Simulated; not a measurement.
# WTb, PBE: a self-consistent calculation at fixed positions

Program: an electronic-structure code (development build), plane waves with its own PAW datasets. The cell is a crystal's, with a point defect. It was generated, and needn't be a real material.

## Input

Lengths are in Å, energies in eV and positions fractional. Keys for the starting density, mixing and convergence are left out.

```yaml
crystal:
  lattice:
    - [3.849391, -0.011136, 0.003574]
    - [-1.93434, 3.323428, 0.03909]
    - [0.00386, 0.050986, 4.174546]
  atoms:
    - { symbol: W, position: [0.370536, 0.701069, 0.533615] }
    - { symbol: Tb, position: [0.089684, 0.025344, 0.010717] }
kpoints:
  mp_grid: { grid: [5, 5, 4], shift: [0.5, 0.0, 0.5] }
magnetization:
  spin_polarized: false
scf:
  occupations: { method: fermi_dirac }
  lower_state_search: "off"
hamiltonian:
  pseudopotentials: { kind: paw }
  xc: pbe
basis:
  ecutwfc: 420
```

## Result

- Free energy: -20320.6886 eV per cell, -10160.3443 eV per atom (its zero depends on the PAW datasets)
- Energy extrapolated to zero smearing: -20320.3383 eV per cell
- Valence electrons: 33
- k-points at the start of the run: 50
- Spin: not polarised

Electrons near each atom are the smooth valence density's integral over a sphere (radii in Å: W 1.40, Tb 1.40). The spheres may overlap, only waves up to 11 Å⁻¹ are summed, and the values aren't ionic charges.

| Atom | Electrons |
|---|---|
| W 1 | 12.11 |
| Tb 2 | 16.99 |

Long-wave Fourier components of the smooth valence density, as its integral over the cell times exp(-iG·r), in electrons:

| h k l | d, Å | Re | Im |
|---|---|---|---|
| 0 0 1 | 4.174 | 4.65 | 1.12 |
| 1 -1 0 | 3.338 | 7.57 | 2.17 |
| 1 0 0 | 3.321 | 5.02 | -12.6 |
| 0 1 0 | 3.317 | 9.90 | 5.74 |
| 0 1 1 | 2.628 | 10.7 | -8.40 |
| 1 -1 -1 | 2.620 | 13.8 | -7.98 |
| 1 0 1 | 2.617 | 13.4 | -2.68 |
| 1 -1 1 | 2.593 | 10.9 | -10.4 |
| 1 0 -1 | 2.581 | 12.1 | 0.20 |
| 0 1 -1 | 2.566 | 13.1 | -6.04 |
| 0 0 2 | 2.087 | 11.8 | -2.75 |
| 2 -1 0 | 1.925 | 7.72 | -6.95 |
| 1 -2 0 | 1.922 | 10.7 | -1.06 |
| 1 1 0 | 1.913 | 8.77 | -6.41 |

This state isn't known to be the ground state.
